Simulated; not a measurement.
# S4In2Zn, PBE0: a self-consistent calculation at fixed positions

Program: an electronic-structure code (development build), plane waves with its own PAW datasets. The cell is a known structure type with other elements put in, then strained and with its atoms displaced. It was generated, and needn't be a real material.

## Input

Lengths are in Å, energies in eV and positions fractional. Keys for the starting density, mixing and convergence are left out.

```yaml
crystal:
  lattice:
    - [0.012676, 5.436347, -0.087212]
    - [5.522399, 0.012676, -0.100485]
    - [2.868005, 2.811708, -5.428431]
  atoms:
    - { symbol: S, position: [0.356159, 0.375077, 0.702502] }
    - { symbol: S, position: [0.602818, 0.07457, 0.308803] }
    - { symbol: S, position: [0.949461, 0.865704, 0.722464] }
    - { symbol: S, position: [0.169915, 0.691675, 0.240061] }
    - { symbol: In, position: [0.755831, 0.252121, 0.475845] }
    - { symbol: Zn, position: [0.990531, 0.002175, 0.012278] }
    - { symbol: In, position: [0.504182, 0.526, 0.971511] }
kpoints:
  mp_grid: { grid: [2, 2, 2], shift: [0, 0, 0] }
magnetization:
  spin_polarized: false
scf:
  occupations: { method: fermi_dirac }
hamiltonian:
  pseudopotentials: { kind: paw }
  xc: pbe0
basis:
  ecutwfc: 420
```

## Result

The hybrid ran on the mesh above. Its free energy and density were then corrected to a 4×4×4 mesh, by adding the change that a PBE run showed between the two meshes.

- Free energy: -18135.6913 eV per cell, -2590.8130 eV per atom (its zero depends on the PAW datasets)
- Valence electrons: 62
- k-points at the start of the run: 8
- Spin: not polarised

Electrons near each atom are the smooth valence density's integral over a sphere (radii in Å: S 1.32, In 1.40, Zn 1.40). The spheres may overlap, only waves up to 11 Å⁻¹ are summed, and the values aren't ionic charges.

| Atom | Electrons |
|---|---|
| S 1 | 5.39 |
| S 2 | 5.49 |
| S 3 | 5.32 |
| S 4 | 5.34 |
| In 5 | 11.71 |
| Zn 6 | 11.43 |
| In 7 | 11.37 |

Long-wave Fourier components of the smooth valence density, as its integral over the cell times exp(-iG·r), in electrons:

| h k l | d, Å | Re | Im |
|---|---|---|---|
| 0 0 1 | 5.330 | 6.73 | -0.45 |
| 0 1 1 | 4.977 | -0.49 | 8.16 |
| 1 0 1 | 4.906 | 3.45 | -9.50 |
| 0 1 0 | 4.829 | 2.27 | -6.22 |
| 1 0 0 | 4.779 | 0.53 | 7.60 |
| 1 1 1 | 3.880 | 9.10 | -3.90 |
| 1 -1 0 | 3.865 | 8.83 | 0.87 |
| 1 1 2 | 3.212 | 23.5 | -8.32 |
| 1 -1 -1 | 3.133 | 22.4 | -11.2 |
| 1 -1 1 | 3.125 | 24.5 | 13.9 |
| 1 1 0 | 3.066 | 25.0 | 8.51 |
| 0 1 2 | 3.039 | 2.95 | -9.68 |
| 1 0 2 | 3.019 | -3.68 | 4.45 |
| 0 1 -1 | 2.939 | 0.86 | 12.3 |

This state isn't known to be the ground state.
